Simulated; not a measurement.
# Mn4Pb2S2, LDA with spin-orbit coupling: a self-consistent calculation at fixed positions

Program: an electronic-structure code (development build), plane waves with its own PAW datasets. The cell is a known structure type with other elements put in, at an estimated volume. It was generated, and needn't be a real material.

## Input

Lengths are in Å, energies in eV and positions fractional. Keys for the starting density, mixing and convergence are left out.

```yaml
crystal:
  lattice:
    - [1.79103611, 3.10216301, 0.0]
    - [-1.79103611, 3.10216301, 0.0]
    - [0.0, 0.0, 12.49819267]
  atoms:
    - { symbol: Mn, position: [0.33333, 0.33334, 0.099], spin: 4.5, spin_axis: [0.0, 0.0, 1.0] }
    - { symbol: Mn, position: [0.66666, 0.66667, 0.599], spin: 4.5, spin_axis: [0.0, 0.0, 1.0] }
    - { symbol: Mn, position: [0.33333, 0.33334, 0.401], spin: 4.5, spin_axis: [0.0, 0.0, 1.0] }
    - { symbol: Mn, position: [0.66667, 0.66667, 0.901], spin: 4.5, spin_axis: [0.0, 0.0, 1.0] }
    - { symbol: Pb, position: [0.0, 0.0, 0.0] }
    - { symbol: Pb, position: [0.0, 0.0, 0.5] }
    - { symbol: S, position: [0.66667, 0.66666, 0.25] }
    - { symbol: S, position: [0.33334, 0.33333, 0.75] }
kpoints:
  mp_grid: { grid: [6, 6, 2], shift: [0.0, 0.0, 0.5] }
magnetization:
  noncollinear: true
  spin_orbit: true
scf:
  occupations: { method: fermi_dirac }
hamiltonian:
  pseudopotentials: { kind: paw_fr }
  xc: lda
basis:
  ecutwfc: 420
```

## Result

- Free energy: -40375.6028 eV per cell, -5046.9504 eV per atom (its zero depends on the PAW datasets)
- Energy extrapolated to zero smearing: -40375.5090 eV per cell
- Valence electrons: 100
- k-points at the start of the run: 7
- Spin: spinor wavefunctions
- Total spin moment of the cell: about (0.0, 0.0, 12.5) μB

Electrons near each atom are the smooth valence density's integral over a sphere (radii in Å: Mn 1.40, Pb 1.40, S 1.32). The spheres may overlap, only waves up to 11 Å⁻¹ are summed, and the values aren't ionic charges. The spin moments are the program's own, under a smooth weight round each atom that overlaps its neighbours', so an atom can show some of a neighbour's spin and they needn't add up to the total.

| Atom | Electrons | Spin moment (x, y, z), μB |
|---|---|---|
| Mn 1 | 14.62 | 0.00, 0.00, 2.86 |
| Mn 2 | 14.62 | 0.00, 0.00, 2.86 |
| Mn 3 | 14.62 | 0.00, 0.00, 2.86 |
| Mn 4 | 14.62 | 0.00, 0.00, 2.86 |
| Pb 5 | 12.88 | 0.00, 0.00, 0.06 |
| Pb 6 | 12.88 | 0.00, 0.00, 0.06 |
| S 7 | 5.11 | 0.00, 0.00, 0.06 |
| S 8 | 5.11 | 0.00, 0.00, 0.06 |

Long-wave Fourier components of the smooth valence density, as its integral over the cell times exp(-iG·r), in electrons:

| h k l | d, Å | Re | Im |
|---|---|---|---|
| 0 0 2 | 6.249 | 31.2 | 0.00 |
| 0 0 4 | 3.124 | -12.2 | 0.00 |
| 0 1 0 | 3.102 | -8.35 | 0.00 |
| 1 0 0 | 3.102 | -8.35 | 0.00 |
| 1 1 0 | 3.102 | -8.35 | 0.00 |
| 0 1 1 | 3.011 | -16.5 | 0.00 |
| 0 1 -1 | 3.011 | 16.5 | 0.00 |
| 1 0 1 | 3.011 | -16.5 | 0.00 |
| 1 0 -1 | 3.011 | 16.5 | 0.00 |
| 1 1 1 | 3.011 | 16.5 | 0.00 |
| 1 1 -1 | 3.011 | -16.5 | 0.00 |
| 0 1 2 | 2.779 | 9.50 | 0.00 |
| 0 1 -2 | 2.779 | 9.50 | 0.00 |
| 1 0 2 | 2.779 | 9.50 | 0.00 |

A later search on this cell and these settings reached a state 8.2 meV per atom lower, so the state above isn't the ground state.
